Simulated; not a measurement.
# S2Cu, PBE: a self-consistent calculation at fixed positions

Program: an electronic-structure code (development build), plane waves with its own PAW datasets. The cell is a known structure type with other elements put in, at an estimated volume. It was generated, and needn't be a real material.

## Input

Lengths are in Å, energies in eV and positions fractional. Keys for the starting density, mixing and convergence are left out.

```yaml
crystal:
  lattice:
    - [0.0, 3.0723145, 3.0723145]
    - [3.0723145, 0.0, 3.0723145]
    - [3.0723145, 3.0723145, 0.0]
  atoms:
    - { symbol: S, position: [0.25, 0.25, 0.25] }
    - { symbol: S, position: [0.75, 0.75, 0.75] }
    - { symbol: Cu, position: [0.0, 0.0, 0.0], spin: 1, spin_axis: [1.0, 0.0, 0.0] }
kpoints:
  mp_grid: { grid: [5, 5, 5], shift: [0.0, 0.0, 0.0] }
magnetization:
  noncollinear: true
  spin_orbit: false
  spin_spiral: { q: [0.2, 0.0, 0.0] }
scf:
  occupations: { method: fermi_dirac }
hamiltonian:
  pseudopotentials: { kind: paw }
  xc: pbe
basis:
  ecutwfc: 420
```

## Result

- Free energy: -8427.8319 eV per cell, -2809.2773 eV per atom (its zero depends on the PAW datasets)
- Energy extrapolated to zero smearing: -8427.7871 eV per cell
- Valence electrons: 31
- k-points at the start of the run: 19
- Spin: spinor wavefunctions, with every site's spin moment under 0.01 μB

Electrons near each atom are the smooth valence density's integral over a sphere (radii in Å: S 1.32, Cu 1.40). The spheres may overlap, only waves up to 11 Å⁻¹ are summed, and the values aren't ionic charges.

| Atom | Electrons |
|---|---|
| S 1 | 4.98 |
| S 2 | 4.98 |
| Cu 3 | 18.19 |

Long-wave Fourier components of the smooth valence density, as its integral over the cell times exp(-iG·r), in electrons:

| h k l | d, Å | Re | Im |
|---|---|---|---|
| 0 0 1 | 3.548 | 15.5 | 0.00 |
| 0 1 0 | 3.548 | 15.5 | 0.00 |
| 1 0 0 | 3.548 | 15.5 | 0.00 |
| 1 1 1 | 3.548 | 15.5 | 0.00 |
| 0 1 1 | 3.072 | 9.38 | 0.00 |
| 1 0 1 | 3.072 | 9.38 | 0.00 |
| 1 1 0 | 3.072 | 9.38 | 0.00 |
| 0 1 -1 | 2.172 | 14.3 | 0.00 |
| 1 0 -1 | 2.172 | 14.3 | 0.00 |
| 1 1 2 | 2.172 | 14.3 | 0.00 |
| 1 2 1 | 2.172 | 14.3 | 0.00 |
| 1 -1 0 | 2.172 | 14.3 | 0.00 |
| 2 1 1 | 2.172 | 14.3 | 0.00 |
| 1 1 -1 | 1.853 | 10.7 | 0.00 |

This state isn't known to be the ground state.
